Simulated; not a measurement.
# YPd2Si2, a composed functional: a self-consistent calculation at fixed positions

Program: an electronic-structure code (development build), plane waves with its own PAW datasets. The cell is a known structure type with other elements put in, then strained and with its atoms displaced. It was generated, and needn't be a real material.

## Input

Lengths are in Å, energies in eV and positions fractional. Keys for the starting density, mixing and convergence are left out.

```yaml
crystal:
  lattice:
    - [-0.019363, 4.042467, 0.041479]
    - [4.124318, -0.019363, -0.120911]
    - [2.19826, 1.96154, -5.160572]
  atoms:
    - { symbol: "Y", position: [0.971965, 0.008618, 0.056928] }
    - { symbol: Pd, position: [0.728701, 0.28355, 0.479456] }
    - { symbol: Pd, position: [0.22566, 0.718364, 0.525372] }
    - { symbol: Si, position: [0.336318, 0.375334, 0.236046] }
    - { symbol: Si, position: [0.596466, 0.595801, 0.762669] }
kpoints:
  mp_grid: { grid: [3, 3, 3], shift: [0, 0, 0] }
magnetization:
  spin_polarized: false
scf:
  occupations: { method: fermi_dirac, width: 0.0208 }
hamiltonian:
  pseudopotentials: { kind: paw }
  xc:
    exchange: pbe
    correlation: pbe
    exx: { coeff: 0.454, omega: 0.232 }
basis:
  ecutwfc: 420
```

## Result

The hybrid ran on the mesh above. Its free energy and density were then corrected to a 5×5×4 mesh, by adding the change that a PBE run showed between the two meshes.

- Free energy: -19086.0989 eV per cell, -3817.2198 eV per atom (its zero depends on the PAW datasets)
- Valence electrons: 55
- k-points at the start of the run: 14
- Spin: not polarised

Electrons near each atom are the smooth valence density's integral over a sphere (radii in Å: Y 1.40, Pd 1.40, Si 1.40). The spheres may overlap, only waves up to 11 Å⁻¹ are summed, and the values aren't ionic charges.

| Atom | Electrons |
|---|---|
| Y 1 | 8.81 |
| Pd 2 | 17.72 |
| Pd 3 | 17.71 |
| Si 4 | 3.74 |
| Si 5 | 3.68 |

Long-wave Fourier components of the smooth valence density, as its integral over the cell times exp(-iG·r), in electrons:

| h k l | d, Å | Re | Im |
|---|---|---|---|
| 0 0 1 | 5.114 | -22.4 | -2.41 |
| 0 1 1 | 3.900 | 5.18 | -3.01 |
| 1 0 0 | 3.784 | 4.31 | 0.63 |
| 0 1 0 | 3.747 | -1.79 | -0.60 |
| 1 0 1 | 3.734 | 7.29 | -1.32 |
| 1 -1 0 | 2.897 | -15.4 | -1.97 |
| 1 1 1 | 2.873 | -15.9 | -3.29 |
| 0 1 2 | 2.704 | 6.00 | -3.14 |
| 1 0 -1 | 2.631 | 1.41 | 1.89 |
| 1 -1 -1 | 2.582 | 23.6 | 5.71 |
| 1 0 2 | 2.581 | -1.42 | -2.70 |
| 0 0 2 | 2.557 | 21.4 | -3.41 |
| 0 1 -1 | 2.555 | 11.5 | 1.37 |
| 1 1 2 | 2.533 | 23.4 | -0.15 |

This state isn't known to be the ground state.
